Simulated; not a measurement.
# Tl2Li2F8, r2SCAN: a self-consistent calculation at fixed positions

Program: an electronic-structure code (development build), plane waves with its own PAW datasets. The cell is a known structure type with other elements put in, then strained and with its atoms displaced. It was generated, and needn't be a real material.

## Input

Lengths are in Å, energies in eV and positions fractional. Keys for the starting density, mixing and convergence are left out.

```yaml
crystal:
  lattice:
    - [-0.010529, 5.247601, 0.012299]
    - [5.374895, -0.010529, -0.010828]
    - [2.693743, 2.605405, -5.710603]
  atoms:
    - { symbol: Tl, position: [0.988484, 0.977448, 0.0159] }
    - { symbol: Tl, position: [0.723796, 0.246348, 0.511305] }
    - { symbol: Li, position: [0.470522, 0.450366, 0.02885] }
    - { symbol: Li, position: [0.255203, 0.744212, 0.522173] }
    - { symbol: F, position: [0.260212, 0.398624, 0.687772] }
    - { symbol: F, position: [0.168924, 0.309819, 0.147764] }
    - { symbol: F, position: [0.015222, 0.951786, 0.668151] }
    - { symbol: F, position: [0.696841, 0.580572, 0.147] }
    - { symbol: F, position: [0.433973, 0.859086, 0.843067] }
    - { symbol: F, position: [0.595753, 0.978516, 0.373021] }
    - { symbol: F, position: [0.716063, 0.30912, 0.827334] }
    - { symbol: F, position: [0.056108, 0.675009, 0.344837] }
kpoints:
  mp_grid: { grid: [4, 4, 3], shift: [0.5, 0.5, 0.5] }
magnetization:
  spin_polarized: false
scf:
  occupations: { method: cold, width: 0.0648 }
  lower_state_search: "off"
hamiltonian:
  pseudopotentials: { kind: paw }
  xc: r2scan
basis:
  ecutwfc: 500
```

## Result

- Free energy: -29809.1758 eV per cell, -2484.0980 eV per atom (its zero depends on the PAW datasets)
- Energy extrapolated to zero smearing: -29809.1758 eV per cell
- Valence electrons: 88
- k-points at the start of the run: 24
- Spin: not polarised

Electrons near each atom are the smooth valence density's integral over a sphere (radii in Å: Tl 1.40, Li 1.40, F 0.96). The spheres may overlap, only waves up to 11 Å⁻¹ are summed, and the values aren't ionic charges.

| Atom | Electrons |
|---|---|
| Tl 1 | 10.81 |
| Tl 2 | 10.83 |
| Li 3 | 5.14 |
| Li 4 | 3.95 |
| F 5 | 6.68 |
| F 6 | 6.72 |
| F 7 | 6.67 |
| F 8 | 6.67 |
| F 9 | 6.66 |
| F 10 | 6.69 |
| F 11 | 6.67 |
| F 12 | 6.65 |

Long-wave Fourier components of the smooth valence density, as its integral over the cell times exp(-iG·r), in electrons:

| h k l | d, Å | Re | Im |
|---|---|---|---|
| 0 0 1 | 5.711 | 0.58 | 2.14 |
| 0 1 1 | 4.871 | 6.06 | 8.49 |
| 0 1 0 | 4.856 | 5.57 | -5.88 |
| 1 0 0 | 4.777 | 6.19 | 5.83 |
| 1 0 1 | 4.760 | 6.66 | -7.23 |
| 1 -1 0 | 3.762 | -1.43 | 0.46 |
| 1 1 1 | 3.747 | 1.51 | 1.51 |
| 1 -1 -1 | 3.151 | 20.3 | 1.51 |
| 1 1 0 | 3.134 | 11.7 | 5.19 |
| 1 -1 1 | 3.133 | 17.3 | -2.67 |
| 1 1 2 | 3.132 | 13.1 | -0.27 |
| 0 1 2 | 3.113 | -0.68 | 6.20 |
| 0 1 -1 | 3.101 | -6.98 | -3.81 |
| 1 0 -1 | 3.089 | -2.20 | 0.96 |

This state isn't known to be the ground state.
